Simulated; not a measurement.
# TmB2Co3, PBE: a self-consistent calculation at fixed positions

Program: an electronic-structure code (development build), plane waves with its own PAW datasets. The cell is strained, with displaced atoms. It was generated, and needn't be a real material.

## Input

Lengths are in Å, energies in eV and positions fractional. Keys for the starting density, mixing and convergence are left out.

```yaml
crystal:
  lattice:
    - [2.566641, 4.371386, 0.04037]
    - [-2.453091, 4.305828, 0.044926]
    - [-0.002756, 0.029788, 2.935998]
  atoms:
    - { symbol: Tm, position: [0.010057, 0.997011, 0.993794] }
    - { symbol: B, position: [0.341686, 0.316213, 0.022347] }
    - { symbol: B, position: [0.659898, 0.674295, 0.978818] }
    - { symbol: Co, position: [0.509158, 0.497555, 0.4828] }
    - { symbol: Co, position: [0.497219, 0.998518, 0.479327] }
    - { symbol: Co, position: [0.026986, 0.486935, 0.486654] }
kpoints:
  mp_grid: { grid: [4, 4, 6], shift: [0.5, 0.5, 0.0] }
magnetization:
  spin_polarized: false
scf:
  occupations: { method: fermi_dirac }
  lower_state_search: "off"
hamiltonian:
  pseudopotentials: { kind: paw }
  xc: pbe
basis:
  ecutwfc: 420
```

## Result

- Free energy: -28603.9018 eV per cell, -4767.3170 eV per atom (its zero depends on the PAW datasets)
- Energy extrapolated to zero smearing: -28603.6593 eV per cell
- Valence electrons: 80
- k-points at the start of the run: 48
- Spin: not polarised

Electrons near each atom are the smooth valence density's integral over a sphere (radii in Å: Tm 1.40, B 1.15, Co 1.39). The spheres may overlap, only waves up to 11 Å⁻¹ are summed, and the values aren't ionic charges.

| Atom | Electrons |
|---|---|
| Tm 1 | 21.03 |
| B 2 | 3.26 |
| B 3 | 3.10 |
| Co 4 | 17.37 |
| Co 5 | 17.57 |
| Co 6 | 17.34 |

Long-wave Fourier components of the smooth valence density, as the integral over the cell of the density times exp(-iG·r), in electrons:

| h k l | d, Å | Re | Im |
|---|---|---|---|
| 1 0 0 | 4.394 | 1.69 | -3.09 |
| 1 1 0 | 4.337 | 2.00 | -0.62 |
| 0 1 0 | 4.295 | 2.40 | -0.99 |
| 0 0 1 | 2.936 | -19.0 | -3.46 |
| 2 1 0 | 2.534 | 4.92 | 3.13 |
| 1 -1 0 | 2.509 | 4.77 | 0.74 |
| 1 2 0 | 2.477 | 4.41 | -0.39 |
| 1 1 1 | 2.454 | 24.1 | 0.91 |
| 1 0 1 | 2.450 | 23.6 | 2.87 |
| 0 1 1 | 2.437 | 23.7 | 2.44 |
| 1 0 -1 | 2.432 | 24.2 | -1.71 |
| 0 1 -1 | 2.410 | 24.2 | -0.02 |
| 1 1 -1 | 2.409 | 23.4 | -2.54 |
| 2 0 0 | 2.197 | 42.1 | -5.87 |

This state isn't known to be the ground state. Spin polarisation was switched off, and a magnetic state may lie much lower.
